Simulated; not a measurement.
# O6B2Sc2, a composed functional: a self-consistent calculation at fixed positions

Program: an electronic-structure code (development build), plane waves with its own PAW datasets. The cell is disordered. It was generated, and needn't be a real material.

## Input

Lengths are in Å, energies in eV and positions fractional. Keys for the starting density, mixing and convergence are left out.

```yaml
crystal:
  lattice:
    - [5.592388, 1.522583, -0.695343]
    - [-1.384537, 4.500903, -0.090455]
    - [-0.332425, -0.536275, 4.063587]
  atoms:
    - { symbol: O, position: [0.217147, 0.50631, 0.170064] }
    - { symbol: O, position: [0.640476, 0.844542, 0.221097] }
    - { symbol: O, position: [0.889161, 0.094686, 0.287873] }
    - { symbol: O, position: [0.510878, 0.845125, 0.788013] }
    - { symbol: O, position: [0.36355, 0.824342, 0.330514] }
    - { symbol: O, position: [0.023339, 0.605592, 0.437664] }
    - { symbol: B, position: [0.300754, 0.524433, 0.728238] }
    - { symbol: B, position: [0.568813, 0.117829, 0.525338] }
    - { symbol: Sc, position: [0.809871, 0.52038, 0.862115] }
    - { symbol: Sc, position: [0.149322, 0.035419, 0.839708] }
kpoints:
  mp_grid: { grid: [3, 4, 5], shift: [0.0, 0.0, 0.0] }
magnetization:
  spin_polarized: false
scf:
  occupations: { method: fermi_dirac, width: 0.0212 }
  lower_state_search: "off"
hamiltonian:
  pseudopotentials: { kind: paw }
  xc: { exchange: b88, correlation: pbe }
basis:
  ecutwfc: 420
```

## Result

- Free energy: -7990.7858 eV per cell, -799.0786 eV per atom (its zero depends on the PAW datasets)
- Energy extrapolated to zero smearing: -7990.7848 eV per cell
- Valence electrons: 64
- k-points at the start of the run: 31
- Spin: not polarised

Electrons near each atom are the smooth valence density's integral over a sphere (radii in Å: O 0.95, B 1.15, Sc 1.40). The spheres may overlap, only waves up to 11 Å⁻¹ are summed, and the values aren't ionic charges.

| Atom | Electrons |
|---|---|
| O 1 | 5.52 |
| O 2 | 5.49 |
| O 3 | 5.43 |
| O 4 | 5.56 |
| O 5 | 5.59 |
| O 6 | 5.55 |
| B 7 | 2.40 |
| B 8 | 2.57 |
| Sc 9 | 9.43 |
| Sc 10 | 9.40 |

Long-wave Fourier components of the smooth valence density, as the integral over the cell of the density times exp(-iG·r), in electrons:

| h k l | d, Å | Re | Im |
|---|---|---|---|
| 1 0 0 | 5.672 | 4.18 | -2.28 |
| 0 1 0 | 4.668 | 2.50 | 11.7 |
| 0 0 1 | 3.969 | 3.12 | -1.31 |
| 1 -1 0 | 3.714 | -7.37 | 6.07 |
| 1 0 -1 | 3.683 | 0.56 | 1.33 |
| 1 1 0 | 3.503 | -5.55 | -9.61 |
| 0 1 -1 | 3.239 | -4.33 | -0.72 |
| 1 1 -1 | 3.014 | -13.6 | -5.79 |
| 1 0 1 | 2.944 | -0.28 | 0.15 |
| 0 1 1 | 2.846 | 1.70 | -2.30 |
| 2 0 0 | 2.836 | -2.66 | -1.06 |
| 1 -1 -1 | 2.782 | -7.98 | -5.46 |
| 1 -1 1 | 2.647 | 20.4 | 2.57 |
| 2 0 -1 | 2.616 | -11.9 | -3.94 |

This state isn't known to be the ground state.
